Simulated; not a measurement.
# GaO2Cu, a composed functional: a self-consistent calculation at fixed positions

Program: an electronic-structure code (development build), plane waves with its own PAW datasets. The cell matches entry 1537363 of the Crystallography Open Database, at 1.040 times its volume per atom.

## Input

Lengths are in Å, energies in eV and positions fractional. Keys for the starting density, mixing and convergence are left out.

```yaml
crystal:
  lattice:
    - [6.04475789, 0.0, 0.0]
    - [5.26627494, 2.96739252, 0.0]
    - [5.26627494, 1.38158078, 2.62614638]
  atoms:
    - { symbol: Ga, position: [0.5, 0.5, 0.5] }
    - { symbol: O, position: [0.11, 0.11, 0.11] }
    - { symbol: O, position: [0.89, 0.89, 0.89] }
    - { symbol: Cu, position: [0.0, 0.0, 0.0], spin: 1.0 }
kpoints:
  mp_grid: { grid: [4, 4, 4], shift: [0, 0, 0] }
magnetization:
  spin_polarized: true
scf:
  occupations: { method: fermi_dirac, width: 0.1277 }
hamiltonian:
  pseudopotentials: { kind: paw }
  xc:
    exchange: pbe
    correlation: pbe
    exx: { coeff: 0.3, omega: 0.151 }
basis:
  ecutwfc: 420
```

## Result

The hybrid ran on the mesh above. Its free energy and density were then corrected to a 7×7×7 mesh, by adding the change that a PBE run showed between the two meshes.

- Free energy: -11542.5592 eV per cell, -2885.6398 eV per atom (its zero depends on the PAW datasets)
- Valence electrons: 44
- k-points at the start of the run: 13
- Spin: collinear, with every site's spin moment under 0.01 μB

Electrons near each atom are the smooth valence density's integral over a sphere (radii in Å: Ga 1.40, O 0.95, Cu 1.40). The spheres may overlap, only waves up to 11 Å⁻¹ are summed, and the values aren't ionic charges.

| Atom | Electrons |
|---|---|
| Ga 1 | 12.57 |
| O 2 | 5.79 |
| O 3 | 5.79 |
| Cu 4 | 18.69 |

Long-wave Fourier components of the smooth valence density, as its integral over the cell times exp(-iG·r), in electrons:

| h k l | d, Å | Re | Im |
|---|---|---|---|
| 1 1 1 | 5.779 | 0.68 | 0.00 |
| 2 2 2 | 2.890 | 18.5 | 0.00 |
| 0 1 0 | 2.626 | 11.6 | 0.00 |
| 0 0 1 | 2.626 | 11.6 | 0.00 |
| 1 0 0 | 2.626 | 11.6 | 0.00 |
| 1 0 1 | 2.540 | 23.1 | 0.00 |
| 0 1 1 | 2.540 | 23.1 | 0.00 |
| 1 1 0 | 2.540 | 23.1 | 0.00 |
| 1 2 1 | 2.265 | 13.6 | 0.00 |
| 1 1 2 | 2.265 | 13.6 | 0.00 |
| 2 1 1 | 2.265 | 13.6 | 0.00 |
| 1 2 2 | 2.109 | -1.52 | 0.00 |
| 2 1 2 | 2.109 | -1.52 | 0.00 |
| 2 2 1 | 2.109 | -1.52 | 0.00 |

This state isn't known to be the ground state.
